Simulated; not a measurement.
# Se4I4As4, a composed functional: a self-consistent calculation at fixed positions

Program: an electronic-structure code (development build), plane waves with its own PAW datasets. The cell is disordered. It was generated, and needn't be a real material.

## Input

Lengths are in Å, energies in eV and positions fractional. Keys for the starting density, mixing and convergence are left out.

```yaml
crystal:
  lattice:
    - [7.428921, 0.192811, 0.911465]
    - [-0.633428, 7.303736, 0.273932]
    - [-0.395008, 0.056926, 7.539859]
  atoms:
    - { symbol: Se, position: [0.11234, 0.55598, 0.869311] }
    - { symbol: Se, position: [0.839575, 0.327177, 0.180621] }
    - { symbol: Se, position: [0.89632, 0.307634, 0.614277] }
    - { symbol: Se, position: [0.062212, 0.920796, 0.610771] }
    - { symbol: I, position: [0.255128, 0.240506, 0.336711] }
    - { symbol: I, position: [0.11071, 0.665549, 0.287618] }
    - { symbol: I, position: [0.66441, 0.894546, 0.807323] }
    - { symbol: I, position: [0.247634, 0.996563, 0.969111] }
    - { symbol: As, position: [0.437852, 0.339347, 0.707953] }
    - { symbol: As, position: [0.682256, 0.629758, 0.46174] }
    - { symbol: As, position: [0.505774, 0.561744, 0.096842] }
    - { symbol: As, position: [0.582088, 0.971394, 0.234105] }
kpoints:
  mp_grid: { grid: [3, 3, 3], shift: [0.5, 0.5, 0.0] }
magnetization:
  spin_polarized: false
scf:
  occupations: { method: methfessel_paxton, width: 0.0123 }
  lower_state_search: "off"
hamiltonian:
  pseudopotentials: { kind: paw }
  xc: { exchange: pbe, correlation: none }
basis:
  ecutwfc: 420
```

## Result

- Free energy: -70676.4045 eV per cell, -5889.7004 eV per atom (its zero depends on the PAW datasets)
- Energy extrapolated to zero smearing: -70676.4045 eV per cell
- Valence electrons: 192
- k-points at the start of the run: 14
- Spin: not polarised

Electrons near each atom are the smooth valence density's integral over a sphere (radii in Å: Se 1.40, I 1.40, As 1.40). The spheres may overlap, only waves up to 11 Å⁻¹ are summed, and the values aren't ionic charges.

| Atom | Electrons |
|---|---|
| Se 1 | 14.56 |
| Se 2 | 14.58 |
| Se 3 | 14.57 |
| Se 4 | 14.57 |
| I 5 | 14.91 |
| I 6 | 14.97 |
| I 7 | 14.93 |
| I 8 | 14.96 |
| As 9 | 13.41 |
| As 10 | 13.48 |
| As 11 | 13.44 |
| As 12 | 13.46 |

Long-wave Fourier components of the smooth valence density, as its integral over the cell times exp(-iG·r), in electrons:

| h k l | d, Å | Re | Im |
|---|---|---|---|
| 0 0 1 | 7.521 | -1.56 | -5.57 |
| 1 0 0 | 7.456 | 4.19 | -6.42 |
| 0 1 0 | 7.314 | -8.48 | -1.07 |
| 1 0 1 | 5.499 | -16.2 | -4.78 |
| 0 1 1 | 5.389 | 2.66 | 18.4 |
| 1 -1 0 | 5.383 | -2.74 | -2.63 |
| 1 0 -1 | 5.112 | -15.5 | -20.4 |
| 0 1 -1 | 5.109 | 4.33 | -1.39 |
| 1 1 0 | 5.074 | -9.24 | -7.47 |
| 1 -1 1 | 4.405 | -19.8 | 21.9 |
| 1 1 1 | 4.386 | -14.1 | 7.55 |
| 1 -1 -1 | 4.350 | -20.9 | -3.29 |
| 1 1 -1 | 4.047 | 13.4 | -4.24 |
| 0 0 2 | 3.761 | -25.7 | -6.21 |

This state isn't known to be the ground state.
